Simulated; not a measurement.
# Ir3Hf, a composed functional: a self-consistent calculation at fixed positions

Program: an electronic-structure code (development build), plane waves with its own PAW datasets. The cell matches entry 1522740 of the Crystallography Open Database, at 1.038 times its volume per atom.

## Input

Lengths are in Å, energies in eV and positions fractional. Keys for the starting density, mixing and convergence are left out.

```yaml
crystal:
  lattice:
    - [3.97514, 0.0, 0.0]
    - [0.0, 3.97514, 0.0]
    - [0.0, 0.0, 3.97514]
  atoms:
    - { symbol: Ir, position: [0.0, 0.5, 0.5] }
    - { symbol: Ir, position: [0.5, 0.0, 0.5] }
    - { symbol: Ir, position: [0.5, 0.5, 0.0] }
    - { symbol: Hf, position: [0.0, 0.0, 0.0] }
kpoints:
  mp_grid: { grid: [5, 5, 5], shift: [0.5, 0.5, 0.5] }
magnetization:
  spin_polarized: false
scf:
  occupations: { method: gaussian, width: 0.0187 }
  lower_state_search: "off"
hamiltonian:
  pseudopotentials: { kind: paw }
  xc:
    exchange: { pbe: { weight: 1.0, kappa: 0.76, mu: 0.2787 } }
    correlation: pbe
basis:
  ecutwfc: 420
```

## Result

- Free energy: -51867.9754 eV per cell, -12966.9938 eV per atom (its zero depends on the PAW datasets)
- Energy extrapolated to zero smearing: -51867.9738 eV per cell
- Valence electrons: 77
- k-points at the start of the run: 10
- Spin: not polarised

Electrons near each atom are the smooth valence density's integral over a sphere (radii in Å: Ir 1.40, Hf 1.40). The spheres may overlap, only waves up to 11 Å⁻¹ are summed, and the values aren't ionic charges.

| Atom | Electrons |
|---|---|
| Ir 1 | 16.10 |
| Ir 2 | 16.10 |
| Ir 3 | 16.10 |
| Hf 4 | 24.27 |

Long-wave Fourier components of the smooth valence density, as its integral over the cell times exp(-iG·r), in electrons:

| h k l | d, Å | Re | Im |
|---|---|---|---|
| 0 0 1 | 3.975 | 7.92 | 0.00 |
| 0 1 0 | 3.975 | 7.92 | 0.00 |
| 1 0 0 | 3.975 | 7.92 | 0.00 |
| 0 1 1 | 2.811 | 7.33 | 0.00 |
| 0 1 -1 | 2.811 | 7.33 | 0.00 |
| 1 0 1 | 2.811 | 7.33 | 0.00 |
| 1 0 -1 | 2.811 | 7.33 | 0.00 |
| 1 1 0 | 2.811 | 7.33 | 0.00 |
| 1 -1 0 | 2.811 | 7.33 | 0.00 |
| 1 1 1 | 2.295 | 35.4 | 0.00 |
| 1 1 -1 | 2.295 | 35.4 | 0.00 |
| 1 -1 1 | 2.295 | 35.4 | 0.00 |
| 1 -1 -1 | 2.295 | 35.4 | 0.00 |
| 0 0 2 | 1.988 | 28.8 | 0.00 |

This state isn't known to be the ground state.
